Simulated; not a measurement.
# Sc2Fe2O6, a composed functional: a self-consistent calculation at fixed positions

Program: an electronic-structure code (development build), plane waves with its own PAW datasets. The cell is disordered. It was generated, and needn't be a real material.

## Input

Lengths are in Å, energies in eV and positions fractional. Keys for the starting density, mixing and convergence are left out.

```yaml
crystal:
  lattice:
    - [4.702458, 0.050752, -0.00362]
    - [0.315092, 4.254029, -0.485312]
    - [0.179128, 0.265568, 5.513545]
  atoms:
    - { symbol: Sc, position: [0.002091, 0.190075, 0.904157] }
    - { symbol: Sc, position: [0.178738, 0.656021, 0.2738] }
    - { symbol: Fe, position: [0.675269, 0.73584, 0.034607] }
    - { symbol: Fe, position: [0.792866, 0.234108, 0.388897] }
    - { symbol: O, position: [0.94477, 0.59552, 0.642846] }
    - { symbol: O, position: [0.567046, 0.139422, 0.70726] }
    - { symbol: O, position: [0.205801, 0.10342, 0.518646] }
    - { symbol: O, position: [0.327447, 0.434216, 0.63009] }
    - { symbol: O, position: [0.472241, 0.19842, 0.133284] }
    - { symbol: O, position: [0.298543, 0.728211, 0.844358] }
kpoints:
  mp_grid: { grid: [4, 4, 3], shift: [0.5, 0.5, 0.5] }
magnetization:
  spin_polarized: false
scf:
  occupations: { method: methfessel_paxton, width: 0.2329 }
  lower_state_search: "off"
hamiltonian:
  pseudopotentials: { kind: paw }
  xc: { exchange: { rpbe: 0.82, slater: 0.18 }, correlation: lda }
basis:
  ecutwfc: 420
```

## Result

- Free energy: -16717.2266 eV per cell, -1671.7227 eV per atom (its zero depends on the PAW datasets)
- Energy extrapolated to zero smearing: -16717.2208 eV per cell
- Valence electrons: 90
- k-points at the start of the run: 24
- Spin: not polarised

Electrons near each atom are the smooth valence density's integral over a sphere (radii in Å: Sc 1.40, Fe 1.40, O 0.95). The spheres may overlap, only waves up to 11 Å⁻¹ are summed, and the values aren't ionic charges.

| Atom | Electrons |
|---|---|
| Sc 1 | 9.56 |
| Sc 2 | 9.58 |
| Fe 3 | 15.49 |
| Fe 4 | 15.57 |
| O 5 | 5.53 |
| O 6 | 5.50 |
| O 7 | 5.59 |
| O 8 | 5.50 |
| O 9 | 5.55 |
| O 10 | 5.57 |

Long-wave Fourier components of the smooth valence density, as the integral over the cell of the density times exp(-iG·r), in electrons:

| h k l | d, Å | Re | Im |
|---|---|---|---|
| 0 0 1 | 5.508 | 1.78 | -1.43 |
| 1 0 0 | 4.683 | 1.89 | 6.19 |
| 0 1 0 | 4.269 | -1.81 | -6.64 |
| 1 0 1 | 3.636 | -0.75 | 5.59 |
| 1 0 -1 | 3.503 | -15.4 | 5.04 |
| 0 1 -1 | 3.487 | 2.01 | 17.6 |
| 1 1 0 | 3.300 | 2.64 | 0.15 |
| 0 1 1 | 3.271 | 1.86 | 18.0 |
| 1 -1 0 | 3.027 | -8.29 | 7.03 |
| 1 1 -1 | 2.861 | -13.0 | -2.04 |
| 1 1 1 | 2.801 | -8.95 | -13.9 |
| 0 0 2 | 2.754 | 5.46 | 1.76 |
| 1 -1 1 | 2.736 | 14.2 | 12.5 |
| 1 -1 -1 | 2.577 | 14.6 | 1.03 |

This state isn't known to be the ground state. Spin polarisation was switched off, and a magnetic state may lie much lower.
